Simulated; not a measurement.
# Zn16O16, LDA +U: a self-consistent calculation at fixed positions

Program: an electronic-structure code (development build), plane waves with its own PAW datasets. The cell is a crystal's, with a point defect. It was generated, and needn't be a real material.

## Input

Lengths are in Å, energies in eV and positions fractional. Keys for the starting density, mixing and convergence are left out.

```yaml
crystal:
  lattice:
    - [6.5513953, 0.0, 0.0]
    - [-3.27569765, 5.67367476, 0.0]
    - [0.0, 0.0, 10.5805034]
  atoms:
    - { symbol: Zn, position: [0.166666667, 0.833333333, 0.0] }
    - { symbol: Zn, position: [0.166666667, 0.833333333, 0.5] }
    - { symbol: Zn, position: [0.189170632, 0.344585316, 0.00408447] }
    - { symbol: Zn, position: [0.166666667, 0.333333333, 0.5] }
    - { symbol: Zn, position: [0.655414684, 0.810829368, 0.00408447] }
    - { symbol: Zn, position: [0.666666667, 0.833333333, 0.5] }
    - { symbol: Zn, position: [0.655414684, 0.344585316, 0.00408447] }
    - { symbol: Zn, position: [0.666666667, 0.333333333, 0.5] }
    - { symbol: Zn, position: [0.333333333, 0.666666667, 0.25] }
    - { symbol: Zn, position: [0.333333333, 0.666666667, 0.75] }
    - { symbol: Zn, position: [0.333333333, 0.166666667, 0.25] }
    - { symbol: Zn, position: [0.333333333, 0.166666667, 0.75] }
    - { symbol: Zn, position: [0.833333333, 0.666666667, 0.25] }
    - { symbol: Zn, position: [0.833333333, 0.666666667, 0.75] }
    - { symbol: Zn, position: [0.833333333, 0.166666667, 0.25] }
    - { symbol: Zn, position: [0.833333333, 0.166666667, 0.73726001] }
    - { symbol: O, position: [0.166666667, 0.833333333, 0.1895] }
    - { symbol: O, position: [0.166666667, 0.833333333, 0.6895] }
    - { symbol: O, position: [0.166666667, 0.333333333, 0.1895] }
    - { symbol: O, position: [0.166666667, 0.333333333, 0.6895] }
    - { symbol: O, position: [0.666666667, 0.833333333, 0.1895] }
    - { symbol: O, position: [0.666666667, 0.833333333, 0.6895] }
    - { symbol: O, position: [0.666666667, 0.333333333, 0.1895] }
    - { symbol: O, position: [0.666666667, 0.333333333, 0.6895] }
    - { symbol: O, position: [0.333333333, 0.666666667, 0.4395] }
    - { symbol: O, position: [0.333333333, 0.666666667, 0.9395] }
    - { symbol: O, position: [0.333333333, 0.166666667, 0.4395] }
    - { symbol: O, position: [0.333333333, 0.166666667, 0.9395] }
    - { symbol: O, position: [0.833333333, 0.666666667, 0.4395] }
    - { symbol: O, position: [0.833333333, 0.666666667, 0.9395] }
    - { symbol: O, position: [0.833333333, 0.166666667, 0.4395] }
    - { symbol: O, position: [0.833333333, 0.166666667, 0.9395], spin: 1.0 }
kpoints:
  mp_grid: { grid: [3, 3, 2], shift: [0.0, 0.0, 0.0] }
magnetization:
  spin_polarized: true
scf:
  occupations: { method: fermi_dirac }
hamiltonian:
  pseudopotentials: { kind: paw }
  xc: lda
  hubbard:
    projectors: all-electron-ortho-atomic
    sites: [{ species: O, l: p, u_eff: 7.39 }]
basis:
  ecutwfc: 420
total_charge: 1
```

## Result

- Free energy: -60803.6602 eV per cell, -1900.1144 eV per atom (its zero depends on the PAW datasets)
- Energy extrapolated to zero smearing: -60803.6557 eV per cell
- Valence electrons: 287
- k-points at the start of the run: 6
- Spin: collinear

Electrons near each atom are the smooth valence density's integral over a sphere (radii in Å: Zn 1.40, O 0.95). The spheres may overlap, only waves up to 11 Å⁻¹ are summed, and the values aren't ionic charges. The spin moments are the program's own, from other spheres that don't overlap.

| Atom | Electrons | Spin moment, μB |
|---|---|---|
| Zn 1 | 11.64 | 0.00 |
| Zn 2 | 11.62 | 0.00 |
| Zn 3 | 11.67 | 0.01 |
| Zn 4 | 11.63 | 0.00 |
| Zn 5 | 11.67 | 0.01 |
| Zn 6 | 11.63 | 0.00 |
| Zn 7 | 11.67 | 0.01 |
| Zn 8 | 11.63 | 0.00 |
| Zn 9 | 11.63 | 0.00 |
| Zn 10 | 11.63 | 0.00 |
| Zn 11 | 11.63 | 0.00 |
| Zn 12 | 11.63 | 0.00 |
| Zn 13 | 11.63 | 0.00 |
| Zn 14 | 11.63 | 0.00 |
| Zn 15 | 11.63 | 0.00 |
| Zn 16 | 11.61 | 0.05 |
| O 17 | 5.75 | 0.00 |
| O 18 | 5.74 | 0.00 |
| O 19 | 5.75 | 0.01 |
| O 20 | 5.75 | 0.02 |
| O 21 | 5.75 | 0.01 |
| O 22 | 5.75 | 0.02 |
| O 23 | 5.75 | 0.01 |
| O 24 | 5.75 | 0.02 |
| O 25 | 5.75 | 0.00 |
| O 26 | 5.76 | 0.00 |
| O 27 | 5.75 | 0.00 |
| O 28 | 5.76 | 0.00 |
| O 29 | 5.75 | 0.00 |
| O 30 | 5.76 | 0.00 |
| O 31 | 5.75 | 0.00 |
| O 32 | 5.47 | 0.72 |

Long-wave Fourier components of the smooth valence density, as its integral over the cell times exp(-iG·r), in electrons:

| h k l | d, Å | Re | Im |
|---|---|---|---|
| 0 0 1 | 10.581 | -1.12 | -1.01 |
| 0 1 0 | 5.674 | -2.68 | 1.69 |
| 1 0 0 | 5.674 | -2.68 | -1.69 |
| 1 -1 0 | 5.674 | 2.68 | -1.69 |
| 0 0 2 | 5.290 | -0.04 | -3.32 |
| 0 1 1 | 5.000 | -3.31 | 2.40 |
| 0 1 -1 | 5.000 | -2.69 | 2.15 |
| 1 0 1 | 5.000 | -2.69 | -2.15 |
| 1 0 -1 | 5.000 | -3.31 | -2.40 |
| 1 -1 1 | 5.000 | 3.31 | -2.40 |
| 1 -1 -1 | 5.000 | 2.69 | -2.15 |
| 0 1 2 | 3.869 | -4.03 | 0.81 |
| 0 1 -2 | 3.869 | -0.57 | 1.76 |
| 1 0 2 | 3.869 | -0.57 | -1.76 |

This state isn't known to be the ground state.
